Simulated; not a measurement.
# Rb2NaCrF6, LDA +U: a self-consistent calculation at fixed positions

Program: an electronic-structure code (development build), plane waves with its own PAW datasets. The cell is strained, with displaced atoms. It was generated, and needn't be a real material.

## Input

Lengths are in Å, energies in eV and positions fractional. Keys for the starting density, mixing and convergence are left out.

```yaml
crystal:
  lattice:
    - [-0.013489, 4.273483, 4.285962]
    - [4.252005, -0.010591, 4.283064]
    - [4.274566, 4.293147, -0.033153]
  atoms:
    - { symbol: Rb, position: [0.248599, 0.230909, 0.266478] }
    - { symbol: Rb, position: [0.7499, 0.734005, 0.749142] }
    - { symbol: Na, position: [0.511155, 0.483998, 0.486169] }
    - { symbol: Cr, position: [0.97075, 0.987363, 0.04484], spin: 3.0 }
    - { symbol: F, position: [0.78063, 0.211771, 0.23225] }
    - { symbol: F, position: [0.208451, 0.750935, 0.240159] }
    - { symbol: F, position: [0.178103, 0.807708, 0.769136] }
    - { symbol: F, position: [0.793516, 0.188495, 0.730267] }
    - { symbol: F, position: [0.218932, 0.201621, 0.803066] }
    - { symbol: F, position: [0.763269, 0.789631, 0.197992] }
kpoints:
  mp_grid: { grid: [4, 4, 4], shift: [0.0, 0.5, 0.5] }
magnetization:
  spin_polarized: true
scf:
  occupations: { method: fermi_dirac }
  lower_state_search: "off"
hamiltonian:
  pseudopotentials: { kind: paw }
  xc: lda
  hubbard:
    projectors: all-electron-ortho-atomic
    sites: [{ species: Cr, l: d, u_eff: 3.98 }]
basis:
  ecutwfc: 420
```

## Result

- Free energy: -15901.7176 eV per cell, -1590.1718 eV per atom (its zero depends on the PAW datasets)
- Energy extrapolated to zero smearing: -15901.7176 eV per cell
- Valence electrons: 83
- k-points at the start of the run: 32
- Spin: collinear
- Total spin moment of the cell: about 3.0 μB

Electrons near each atom are the smooth valence density's integral over a sphere (radii in Å: Rb 1.40, Na 1.40, Cr 1.40, F 0.96). The spheres may overlap, only waves up to 11 Å⁻¹ are summed, and the values aren't ionic charges. The spin moments are the program's own, from other spheres that don't overlap.

| Atom | Electrons | Spin moment, μB |
|---|---|---|
| Rb 1 | 7.45 | 0.00 |
| Rb 2 | 7.44 | 0.00 |
| Na 3 | 8.33 | 0.00 |
| Cr 4 | 14.68 | 2.23 |
| F 5 | 6.76 | 0.03 |
| F 6 | 6.71 | 0.01 |
| F 7 | 6.69 | 0.00 |
| F 8 | 6.66 | -0.01 |
| F 9 | 6.68 | 0.00 |
| F 10 | 6.76 | 0.03 |

Eigenvalues of the Hubbard occupation matrices (spin up; spin down):

- Cr 4 3d: 0.25 0.28 0.98 0.98 0.98; 0.09 0.10 0.11 0.18 0.21

Long-wave Fourier components of the smooth valence density, as the integral over the cell of the density times exp(-iG·r), in electrons:

| h k l | d, Å | Re | Im |
|---|---|---|---|
| 0 0 1 | 4.979 | 7.98 | -3.71 |
| 1 0 0 | 4.948 | 13.0 | 3.18 |
| 0 1 0 | 4.944 | 13.8 | 0.44 |
| 1 1 1 | 4.928 | 7.15 | -0.70 |
| 1 1 0 | 4.301 | 19.8 | 3.93 |
| 1 0 1 | 4.288 | 19.0 | 0.68 |
| 0 1 1 | 4.270 | 19.2 | 3.00 |
| 0 1 -1 | 3.047 | 14.6 | 2.78 |
| 1 0 -1 | 3.043 | 14.0 | 0.56 |
| 1 1 2 | 3.029 | 13.3 | -5.11 |
| 2 1 1 | 3.026 | 13.9 | 0.19 |
| 1 -1 0 | 3.023 | 16.5 | -0.54 |
| 1 2 1 | 3.018 | 13.3 | 7.28 |
| 1 1 -1 | 2.603 | -5.20 | 4.19 |

This state isn't known to be the ground state.
